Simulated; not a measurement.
# Br6C2H2, PBE: a self-consistent calculation at fixed positions

Program: an electronic-structure code (development build), plane waves with its own PAW datasets. The cell is a slab in vacuum. It was generated, and needn't be a real material.

## Input

Lengths are in Å, energies in eV and positions fractional. Keys for the starting density, mixing and convergence are left out.

```yaml
crystal:
  lattice:
    - [6.355421, 0.0, 0.0]
    - [-3.161173, -5.521354, 0.0]
    - [0.0, 0.0, 15.932563]
  atoms:
    - { symbol: Br, position: [0.632121, 0.693771, 0.284791] }
    - { symbol: Br, position: [0.695237, 0.057732, 0.058383] }
    - { symbol: Br, position: [0.057044, 0.376644, 0.28843] }
    - { symbol: Br, position: [0.371793, 0.304471, 0.062421] }
    - { symbol: Br, position: [0.298455, 0.941559, 0.286989] }
    - { symbol: Br, position: [0.939106, 0.637425, 0.0589] }
    - { symbol: C, position: [0.341074, 0.676362, 0.323066] }
    - { symbol: C, position: [0.663218, 0.330956, 0.100478] }
    - { symbol: H, position: [0.339738, 0.676401, 0.391552] }
    - { symbol: H, position: [0.653133, 0.343458, 0.165718] }
kpoints:
  mp_grid: { grid: [3, 3, 1], shift: [0.5, 0.0, 0.0] }
magnetization:
  spin_polarized: false
scf:
  occupations: { method: fermi_dirac, width: 0.0757 }
  lower_state_search: "off"
hamiltonian:
  pseudopotentials: { kind: paw }
  xc: pbe
basis:
  ecutwfc: 420
```

## Result

- Free energy: -17231.8905 eV per cell, -1723.1891 eV per atom (its zero depends on the PAW datasets)
- Energy extrapolated to zero smearing: -17231.8905 eV per cell
- Valence electrons: 52
- k-points at the start of the run: 5
- Spin: not polarised

Electrons near each atom are the smooth valence density's integral over a sphere (radii in Å: Br 1.40, C 1.06, H 0.66). The spheres may overlap, only waves up to 11 Å⁻¹ are summed, and the values aren't ionic charges.

| Atom | Electrons |
|---|---|
| Br 1 | 6.20 |
| Br 2 | 6.13 |
| Br 3 | 6.17 |
| Br 4 | 6.24 |
| Br 5 | 6.18 |
| Br 6 | 6.12 |
| C 7 | 4.09 |
| C 8 | 4.10 |
| H 9 | 0.87 |
| H 10 | 0.93 |

Long-wave Fourier components of the smooth valence density, as its integral over the cell times exp(-iG·r), in electrons:

| h k l | d, Å | Re | Im |
|---|---|---|---|
| 0 0 1 | 15.933 | 15.5 | -34.5 |
| 0 0 2 | 7.966 | -4.41 | -4.87 |
| 0 1 0 | 5.521 | -4.85 | 0.41 |
| 1 0 0 | 5.515 | -5.11 | 0.19 |
| 1 -1 0 | 5.501 | -4.99 | -0.64 |
| 0 0 3 | 5.311 | 18.4 | -5.41 |
| 0 1 1 | 5.217 | 2.04 | -3.94 |
| 0 1 -1 | 5.217 | -3.43 | -11.1 |
| 1 0 1 | 5.212 | -3.53 | 11.5 |
| 1 0 -1 | 5.212 | 1.47 | 4.21 |
| 1 -1 1 | 5.200 | 1.43 | -4.29 |
| 1 -1 -1 | 5.200 | -2.50 | -11.3 |
| 0 1 2 | 4.538 | -7.79 | -6.02 |
| 0 1 -2 | 4.538 | 9.62 | -6.65 |

This state isn't known to be the ground state.
